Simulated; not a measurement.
# CaSb3, PBE: a self-consistent calculation at fixed positions

Program: an electronic-structure code (development build), plane waves with its own PAW datasets. The cell is a known structure type with other elements put in, then strained and with its atoms displaced. It was generated, and needn't be a real material.

## Input

Lengths are in Å, energies in eV and positions fractional. Keys for the starting density, mixing and convergence are left out.

```yaml
crystal:
  lattice:
    - [4.701111, 0.058276, 0.020808]
    - [0.058276, 4.761025, 0.076175]
    - [0.020808, 0.076175, 4.710257]
  atoms:
    - { symbol: Ca, position: [0.000858, 0.000403, 0.010411] }
    - { symbol: Sb, position: [0.009701, 0.498837, 0.504593] }
    - { symbol: Sb, position: [0.502196, 0.008462, 0.517196] }
    - { symbol: Sb, position: [0.497242, 0.503441, 0.002794] }
kpoints:
  mp_grid: { grid: [4, 4, 4], shift: [0.5, 0.5, 0.5] }
magnetization:
  spin_polarized: false
scf:
  occupations: { method: fermi_dirac, width: 0.0645 }
  lower_state_search: "off"
hamiltonian:
  pseudopotentials: { kind: paw }
  xc: pbe
basis:
  ecutwfc: 420
```

## Result

- Free energy: -21271.6140 eV per cell, -5317.9035 eV per atom (its zero depends on the PAW datasets)
- Energy extrapolated to zero smearing: -21271.5773 eV per cell
- Valence electrons: 55
- k-points at the start of the run: 32
- Spin: not polarised

Electrons near each atom are the smooth valence density's integral over a sphere (radii in Å: Ca 1.40, Sb 1.40). The spheres may overlap, only waves up to 11 Å⁻¹ are summed, and the values aren't ionic charges.

| Atom | Electrons |
|---|---|
| Ca 1 | 8.48 |
| Sb 2 | 13.04 |
| Sb 3 | 13.04 |
| Sb 4 | 13.04 |

Long-wave Fourier components of the smooth valence density, as its integral over the cell times exp(-iG·r), in electrons:

| h k l | d, Å | Re | Im |
|---|---|---|---|
| 0 1 0 | 4.758 | -4.26 | -0.47 |
| 0 0 1 | 4.708 | -4.19 | 0.91 |
| 1 0 0 | 4.700 | -4.26 | -0.79 |
| 0 1 1 | 3.402 | -3.51 | 1.32 |
| 1 1 0 | 3.385 | -3.59 | 1.08 |
| 1 0 1 | 3.340 | -3.65 | -0.73 |
| 1 0 -1 | 3.313 | -3.64 | 1.23 |
| 1 -1 0 | 3.304 | -3.57 | 0.63 |
| 0 1 -1 | 3.294 | -3.60 | 0.23 |
| 1 1 1 | 2.787 | 30.0 | -2.69 |
| 1 -1 -1 | 2.725 | 29.4 | 1.65 |
| 1 1 -1 | 2.712 | 29.3 | 0.54 |
| 1 -1 1 | 2.684 | 29.0 | -1.50 |
| 0 2 0 | 2.379 | 25.7 | -0.98 |

This state isn't known to be the ground state.
